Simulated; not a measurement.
# K2CdSe2O6, a composed functional: a self-consistent calculation at fixed positions

Program: an electronic-structure code (development build), plane waves with its own PAW datasets. The cell is strained, with displaced atoms. It was generated, and needn't be a real material.

## Input

Lengths are in Å, energies in eV and positions fractional. Keys for the starting density, mixing and convergence are left out.

```yaml
crystal:
  lattice:
    - [5.85366, -0.000958, 0.001181]
    - [-2.92766, 5.069669, -0.000916]
    - [0.001862, -3.379873, 6.490345]
  atoms:
    - { symbol: K, position: [0.807276, 0.589097, 0.394108] }
    - { symbol: K, position: [0.191862, 0.405172, 0.590387] }
    - { symbol: Cd, position: [0.007503, 0.969292, 0.002844] }
    - { symbol: Se, position: [0.626777, 0.244606, 0.878438] }
    - { symbol: Se, position: [0.369654, 0.758486, 0.137189] }
    - { symbol: O, position: [0.736642, 0.012255, 0.764104] }
    - { symbol: O, position: [0.750449, 0.48006, 0.744791] }
    - { symbol: O, position: [0.309304, 0.039938, 0.775737] }
    - { symbol: O, position: [0.280167, 0.997588, 0.249566] }
    - { symbol: O, position: [0.757144, 0.043614, 0.241216] }
    - { symbol: O, position: [0.277421, 0.531462, 0.253313] }
kpoints:
  mp_grid: { grid: [4, 4, 3], shift: [0.0, 0.5, 0.0] }
magnetization:
  spin_polarized: false
scf:
  occupations: { method: fermi_dirac }
  lower_state_search: "off"
hamiltonian:
  pseudopotentials: { kind: paw }
  xc:
    exchange: { pbe: { weight: 1.0, kappa: 0.523, mu: 0.1161 } }
    correlation: lyp
basis:
  ecutwfc: 420
```

## Result

- Free energy: -25359.8650 eV per cell, -2305.4423 eV per atom (its zero depends on the PAW datasets)
- Energy extrapolated to zero smearing: -25359.8650 eV per cell
- Valence electrons: 106
- k-points at the start of the run: 24
- Spin: not polarised

Electrons near each atom are the smooth valence density's integral over a sphere (radii in Å: K 1.40, Cd 1.40, Se 1.40, O 0.95). The spheres may overlap, only waves up to 11 Å⁻¹ are summed, and the values aren't ionic charges.

| Atom | Electrons |
|---|---|
| K 1 | 7.81 |
| K 2 | 7.80 |
| Cd 3 | 18.57 |
| Se 4 | 16.87 |
| Se 5 | 16.42 |
| O 6 | 5.67 |
| O 7 | 5.57 |
| O 8 | 5.84 |
| O 9 | 5.76 |
| O 10 | 5.54 |
| O 11 | 5.65 |

Long-wave Fourier components of the smooth valence density, as its integral over the cell times exp(-iG·r), in electrons:

| h k l | d, Å | Re | Im |
|---|---|---|---|
| 0 0 1 | 6.490 | 26.6 | -1.95 |
| 1 -1 0 | 4.906 | -5.43 | -4.39 |
| 0 1 -1 | 4.906 | 2.90 | 2.48 |
| 1 0 0 | 4.905 | -0.80 | -0.29 |
| 1 -1 1 | 4.497 | 15.4 | -4.25 |
| 0 1 0 | 4.496 | 16.4 | 0.16 |
| 1 0 -1 | 4.495 | 17.2 | 0.67 |
| 1 0 1 | 3.511 | -15.7 | -0.63 |
| 0 1 -2 | 3.511 | -15.4 | 1.54 |
| 1 -1 -1 | 3.511 | -14.0 | -5.44 |
| 0 0 2 | 3.245 | -11.1 | 1.59 |
| 1 -1 2 | 3.089 | 42.7 | -4.29 |
| 0 1 1 | 3.088 | 43.2 | 1.72 |
| 1 0 -2 | 3.087 | 41.9 | 0.69 |

This state isn't known to be the ground state.
